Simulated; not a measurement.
# Na2TeBr6, PBE: a self-consistent calculation at fixed positions

Program: an electronic-structure code (development build), plane waves with its own PAW datasets. The cell is a known structure type with other elements put in, at an estimated volume. It was generated, and needn't be a real material.

## Input

Lengths are in Å, energies in eV and positions fractional. Keys for the starting density, mixing and convergence are left out.

```yaml
crystal:
  lattice:
    - [0.0, 5.209538, 5.209538]
    - [5.209538, 0.0, 5.209538]
    - [5.209538, 5.209538, 0.0]
  atoms:
    - { symbol: Na, position: [0.25, 0.25, 0.25] }
    - { symbol: Na, position: [0.75, 0.75, 0.75] }
    - { symbol: Te, position: [0.0, 0.0, 0.0] }
    - { symbol: Br, position: [0.7532, 0.2468, 0.2468] }
    - { symbol: Br, position: [0.2468, 0.7532, 0.2468] }
    - { symbol: Br, position: [0.2468, 0.7532, 0.7532] }
    - { symbol: Br, position: [0.7532, 0.2468, 0.7532] }
    - { symbol: Br, position: [0.2468, 0.2468, 0.7532] }
    - { symbol: Br, position: [0.7532, 0.7532, 0.2468] }
kpoints:
  mp_grid: { grid: [3, 3, 3], shift: [0.0, 0.0, 0.0] }
magnetization:
  spin_polarized: false
scf:
  occupations: { method: fermi_dirac, width: 0.0274 }
  lower_state_search: "off"
hamiltonian:
  pseudopotentials: { kind: paw }
  xc: pbe
basis:
  ecutwfc: 420
```

## Result

- Free energy: -26658.4847 eV per cell, -2962.0539 eV per atom (its zero depends on the PAW datasets)
- Energy extrapolated to zero smearing: -26658.4847 eV per cell
- Valence electrons: 76
- k-points at the start of the run: 4
- Spin: not polarised

Electrons near each atom are the smooth valence density's integral over a sphere (radii in Å: Na 1.40, Te 1.40, Br 1.40). The spheres may overlap, only waves up to 11 Å⁻¹ are summed, and the values aren't ionic charges.

| Atom | Electrons |
|---|---|
| Na 1 | 8.04 |
| Na 2 | 8.04 |
| Te 3 | 14.11 |
| Br 4 | 6.11 |
| Br 5 | 6.11 |
| Br 6 | 6.11 |
| Br 7 | 6.11 |
| Br 8 | 6.11 |
| Br 9 | 6.11 |

Long-wave Fourier components of the smooth valence density, as its integral over the cell times exp(-iG·r), in electrons:

| h k l | d, Å | Re | Im |
|---|---|---|---|
| 0 0 1 | 6.016 | 14.2 | 0.00 |
| 0 1 0 | 6.016 | 14.2 | 0.00 |
| 1 0 0 | 6.016 | 14.2 | 0.00 |
| 1 1 1 | 6.016 | 14.2 | 0.00 |
| 0 1 1 | 5.210 | 7.89 | 0.00 |
| 1 0 1 | 5.210 | 7.89 | 0.00 |
| 1 1 0 | 5.210 | 7.89 | 0.00 |
| 0 1 -1 | 3.684 | 16.9 | 0.00 |
| 1 0 -1 | 3.684 | 16.9 | 0.00 |
| 1 1 2 | 3.684 | 16.9 | 0.00 |
| 1 2 1 | 3.684 | 16.9 | 0.00 |
| 1 -1 0 | 3.684 | 16.9 | 0.00 |
| 2 1 1 | 3.684 | 16.9 | 0.00 |
| 0 1 2 | 3.142 | 9.47 | 0.00 |

This state isn't known to be the ground state.
